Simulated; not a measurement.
# SrN2, a composed functional: a self-consistent calculation at fixed positions

Program: an electronic-structure code (development build), plane waves with its own PAW datasets. The cell is strained, with displaced atoms. It was generated, and needn't be a real material.

## Input

Lengths are in Å, energies in eV and positions fractional. Keys for the starting density, mixing and convergence are left out.

```yaml
crystal:
  lattice:
    - [0.036781, 3.85924, -0.017943]
    - [3.81361, 0.036781, -0.01703]
    - [1.93923, 1.962796, -3.131127]
  atoms:
    - { symbol: Sr, position: [0.999188, 0.998001, 0.000611] }
    - { symbol: "N", position: [0.385966, 0.417336, 0.209513] }
    - { symbol: "N", position: [0.605682, 0.59474, 0.81142] }
kpoints:
  mp_grid: { grid: [6, 6, 6], shift: [0.0, 0.5, 0.0] }
magnetization:
  spin_polarized: false
scf:
  occupations: { method: fermi_dirac, width: 0.0167 }
  lower_state_search: "off"
hamiltonian:
  pseudopotentials: { kind: paw }
  xc: { exchange: r2scan, correlation: pbesol }
basis:
  ecutwfc: 500
```

## Result

- Free energy: -4335.4675 eV per cell, -1445.1558 eV per atom (its zero depends on the PAW datasets)
- Energy extrapolated to zero smearing: -4335.4662 eV per cell
- Valence electrons: 20
- k-points at the start of the run: 108
- Spin: not polarised

Electrons near each atom are the smooth valence density's integral over a sphere (radii in Å: Sr 1.40, N 1.02). The spheres may overlap, only waves up to 11 Å⁻¹ are summed, and the values aren't ionic charges.

| Atom | Electrons |
|---|---|
| Sr 1 | 8.12 |
| N 2 | 5.36 |
| N 3 | 5.36 |

Long-wave Fourier components of the smooth valence density, as its integral over the cell times exp(-iG·r), in electrons:

| h k l | d, Å | Re | Im |
|---|---|---|---|
| 1 0 1 | 3.294 | -0.89 | 0.25 |
| 1 0 0 | 3.266 | -0.33 | -0.12 |
| 0 1 1 | 3.265 | -0.28 | 0.61 |
| 0 1 0 | 3.239 | -0.91 | 0.30 |
| 0 0 1 | 3.113 | 6.60 | -0.14 |
| 1 1 1 | 2.739 | 10.4 | -0.42 |
| 1 -1 0 | 2.687 | 10.1 | 0.36 |
| 1 1 2 | 2.070 | 3.75 | -0.15 |
| 1 1 0 | 2.043 | 3.69 | 0.03 |
| 1 -1 1 | 2.034 | 4.18 | -0.03 |
| 1 -1 -1 | 2.034 | 3.06 | 0.08 |
| 2 0 1 | 1.929 | 5.77 | -0.04 |
| 0 2 1 | 1.907 | 5.58 | -0.47 |
| 1 0 2 | 1.835 | 2.80 | -0.11 |

This state isn't known to be the ground state.
